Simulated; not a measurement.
# Sb4Te4I4, r2SCAN: a self-consistent calculation at fixed positions

Program: an electronic-structure code (development build), plane waves with its own PAW datasets. The cell is a known structure type with other elements put in, then strained and with its atoms displaced. It was generated, and needn't be a real material.

## Input

Lengths are in Å, energies in eV and positions fractional. Keys for the starting density, mixing and convergence are left out.

```yaml
crystal:
  lattice:
    - [8.924605, 0.004483, -0.046113]
    - [0.002127, 4.266392, -0.003447]
    - [-0.055199, -0.008697, 10.685089]
  atoms:
    - { symbol: Sb, position: [0.109651, 0.246162, 0.132329] }
    - { symbol: Sb, position: [0.380806, 0.756252, 0.632054] }
    - { symbol: Sb, position: [0.619302, 0.238883, 0.371718] }
    - { symbol: Sb, position: [0.886074, 0.753466, 0.872031] }
    - { symbol: Te, position: [0.841664, 0.246851, 0.05462] }
    - { symbol: Te, position: [0.665167, 0.741821, 0.544991] }
    - { symbol: Te, position: [0.339376, 0.239585, 0.461785] }
    - { symbol: Te, position: [0.172469, 0.762347, 0.948362] }
    - { symbol: I, position: [0.50586, 0.271929, 0.826369] }
    - { symbol: I, position: [0.987879, 0.764477, 0.320112] }
    - { symbol: I, position: [0.014195, 0.279051, 0.679455] }
    - { symbol: I, position: [0.479478, 0.755006, 0.169337] }
kpoints:
  mp_grid: { grid: [2, 4, 2], shift: [0.0, 0.5, 0.0] }
magnetization:
  spin_polarized: false
scf:
  occupations: { method: fermi_dirac }
  lower_state_search: "off"
hamiltonian:
  pseudopotentials: { kind: paw }
  xc: r2scan
basis:
  ecutwfc: 500
```

## Result

- Free energy: -84089.6721 eV per cell, -7007.4727 eV per atom (its zero depends on the PAW datasets)
- Energy extrapolated to zero smearing: -84089.6717 eV per cell
- Valence electrons: 192
- k-points at the start of the run: 8
- Spin: not polarised

Electrons near each atom are the smooth valence density's integral over a sphere (radii in Å: Sb 1.40, Te 1.40, I 1.40). The spheres may overlap, only waves up to 11 Å⁻¹ are summed, and the values aren't ionic charges.

| Atom | Electrons |
|---|---|
| Sb 1 | 13.07 |
| Sb 2 | 13.02 |
| Sb 3 | 13.00 |
| Sb 4 | 12.99 |
| Te 5 | 14.23 |
| Te 6 | 14.17 |
| Te 7 | 14.20 |
| Te 8 | 14.14 |
| I 9 | 15.07 |
| I 10 | 15.08 |
| I 11 | 15.07 |
| I 12 | 15.07 |

Long-wave Fourier components of the smooth valence density, as its integral over the cell times exp(-iG·r), in electrons:

| h k l | d, Å | Re | Im |
|---|---|---|---|
| 0 0 1 | 10.685 | 0.89 | 0.50 |
| 1 0 0 | 8.924 | 0.45 | -1.84 |
| 1 0 -1 | 6.885 | 25.0 | 0.36 |
| 1 0 1 | 6.815 | 29.8 | -2.67 |
| 0 0 2 | 5.342 | 6.59 | -1.78 |
| 1 0 -2 | 4.605 | 6.63 | 0.86 |
| 1 0 2 | 4.563 | -13.6 | 0.18 |
| 2 0 0 | 4.462 | 34.1 | 3.49 |
| 0 1 0 | 4.266 | 0.51 | 0.25 |
| 2 0 -1 | 4.133 | 14.2 | 3.04 |
| 2 0 1 | 4.102 | -9.96 | 1.34 |
| 0 1 -1 | 3.964 | 1.02 | 6.10 |
| 0 1 1 | 3.960 | -0.39 | -4.41 |
| 1 1 0 | 3.851 | 1.04 | -1.97 |

This state isn't known to be the ground state.
